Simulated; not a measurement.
# Yb2S2Zr2, r2SCAN +U with spin-orbit coupling: a self-consistent calculation at fixed positions

Program: an electronic-structure code (development build), plane waves with its own PAW datasets. The cell is a known structure type with other elements put in, at an estimated volume. It was generated, and needn't be a real material.

## Input

Lengths are in Å, energies in eV and positions fractional. Keys for the starting density, mixing and convergence are left out.

```yaml
crystal:
  lattice:
    - [4.100311, 0.0, 0.0]
    - [0.0, 4.100311, 0.0]
    - [0.0, 0.0, 6.724176]
  atoms:
    - { symbol: Yb, position: [0.0, 0.0, 0.0] }
    - { symbol: Yb, position: [0.5, 0.5, 0.0] }
    - { symbol: S, position: [0.0, 0.5, 0.1798] }
    - { symbol: S, position: [0.5, 0.0, 0.8202] }
    - { symbol: Zr, position: [0.0, 0.5, 0.6576] }
    - { symbol: Zr, position: [0.5, 0.0, 0.3424] }
kpoints:
  mp_grid: { grid: [5, 5, 3], shift: [0.5, 0.5, 0.5] }
magnetization:
  noncollinear: true
  spin_orbit: true
scf:
  occupations: { method: fermi_dirac }
hamiltonian:
  pseudopotentials: { kind: paw_fr }
  xc: r2scan
  hubbard:
    projectors: all-electron-ortho-atomic
    sites: [{ species: Yb, l: f, u_eff: 2.07 }]
basis:
  ecutwfc: 500
```

## Result

- Free energy: -37753.6583 eV per cell, -6292.2764 eV per atom (its zero depends on the PAW datasets)
- Energy extrapolated to zero smearing: -37753.5770 eV per cell
- Valence electrons: 84
- k-points at the start of the run: 12
- Spin: spinor wavefunctions, with every site's spin moment under 0.01 μB

Electrons near each atom are the smooth valence density's integral over a sphere (radii in Å: Yb 1.40, S 1.32, Zr 1.40). The spheres may overlap, only waves up to 11 Å⁻¹ are summed, and the values aren't ionic charges.

| Atom | Electrons |
|---|---|
| Yb 1 | 23.03 |
| Yb 2 | 23.03 |
| S 3 | 5.87 |
| S 4 | 5.87 |
| Zr 5 | 9.89 |
| Zr 6 | 9.89 |

Eigenvalues of the Hubbard occupation matrices (spin and orbital together):

- Yb 1 4f: 0.93 0.93 0.96 0.96 0.97 0.97 0.98 0.98 0.99 0.99 0.99 0.99 0.99 0.99
- Yb 2 4f: 0.93 0.93 0.96 0.96 0.97 0.97 0.98 0.98 0.99 0.99 0.99 0.99 0.99 0.99

Long-wave Fourier components of the smooth valence density, as its integral over the cell times exp(-iG·r), in electrons:

| h k l | d, Å | Re | Im |
|---|---|---|---|
| 0 0 1 | 6.724 | 37.1 | 0.00 |
| 0 1 1 | 3.501 | 0.00 | -5.63 |
| 0 1 -1 | 3.501 | 0.00 | 5.63 |
| 1 0 1 | 3.501 | 0.00 | 5.63 |
| 1 0 -1 | 3.501 | 0.00 | -5.63 |
| 0 0 2 | 3.362 | 26.3 | 0.00 |
| 1 1 0 | 2.899 | 16.0 | 0.00 |
| 1 -1 0 | 2.899 | 16.0 | 0.00 |
| 1 1 1 | 2.662 | 34.0 | 0.00 |
| 1 1 -1 | 2.662 | 34.0 | 0.00 |
| 1 -1 1 | 2.662 | 34.0 | 0.00 |
| 1 -1 -1 | 2.662 | 34.0 | 0.00 |
| 0 1 2 | 2.600 | 0.00 | 11.9 |
| 0 1 -2 | 2.600 | 0.00 | -11.9 |

This state isn't known to be the ground state.
